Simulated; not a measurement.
# Si2ErAg2, r2SCAN: a self-consistent calculation at fixed positions

Program: an electronic-structure code (development build), plane waves with its own PAW datasets. The cell is a known structure type with other elements put in, then strained and with its atoms displaced. It was generated, and needn't be a real material.

## Input

Lengths are in Å, energies in eV and positions fractional. Keys for the starting density, mixing and convergence are left out.

```yaml
crystal:
  lattice:
    - [0.061332, 4.193391, -0.039212]
    - [4.206074, 0.061332, -0.02979]
    - [2.171897, 2.177634, -5.375732]
  atoms:
    - { symbol: Si, position: [0.34966, 0.396268, 0.230195] }
    - { symbol: Si, position: [0.592932, 0.578404, 0.788515] }
    - { symbol: Er, position: [0.973218, 0.038615, 0.98477] }
    - { symbol: Ag, position: [0.677284, 0.202886, 0.521418] }
    - { symbol: Ag, position: [0.284695, 0.774263, 0.517582] }
kpoints:
  mp_grid: { grid: [5, 5, 4], shift: [0.0, 0.0, 0.0] }
magnetization:
  spin_polarized: false
scf:
  occupations: { method: fermi_dirac }
  lower_state_search: standard
hamiltonian:
  pseudopotentials: { kind: paw }
  xc: r2scan
basis:
  ecutwfc: 500
```

## Result

- Free energy: -28583.9337 eV per cell, -5716.7867 eV per atom (its zero depends on the PAW datasets)
- Energy extrapolated to zero smearing: -28583.7363 eV per cell
- Valence electrons: 68
- k-points at the start of the run: 51
- Spin: not polarised

Electrons near each atom are the smooth valence density's integral over a sphere (radii in Å: Si 1.40, Er 1.40, Ag 1.40). The spheres may overlap, only waves up to 11 Å⁻¹ are summed, and the values aren't ionic charges.

| Atom | Electrons |
|---|---|
| Si 1 | 3.41 |
| Si 2 | 3.58 |
| Er 3 | 19.92 |
| Ag 4 | 18.38 |
| Ag 5 | 18.39 |

Long-wave Fourier components of the smooth valence density, as its integral over the cell times exp(-iG·r), in electrons:

| h k l | d, Å | Re | Im |
|---|---|---|---|
| 0 0 1 | 5.340 | -13.0 | 5.79 |
| 0 1 1 | 3.931 | 7.73 | -2.23 |
| 1 0 1 | 3.926 | 22.6 | 3.98 |
| 0 1 0 | 3.894 | 19.6 | -3.84 |
| 1 0 0 | 3.877 | 4.08 | 1.15 |
| 1 1 1 | 3.012 | -4.89 | -0.73 |
| 1 -1 0 | 2.926 | -9.65 | 4.71 |
| 1 0 2 | 2.739 | 6.21 | 5.78 |
| 0 1 2 | 2.736 | 19.2 | -1.55 |
| 0 1 -1 | 2.699 | 7.90 | -5.48 |
| 1 0 -1 | 2.689 | 21.9 | 3.07 |
| 0 0 2 | 2.670 | 34.1 | -2.85 |
| 1 1 2 | 2.650 | 33.0 | 0.54 |
| 1 1 0 | 2.598 | 32.0 | 2.70 |

This state isn't known to be the ground state.
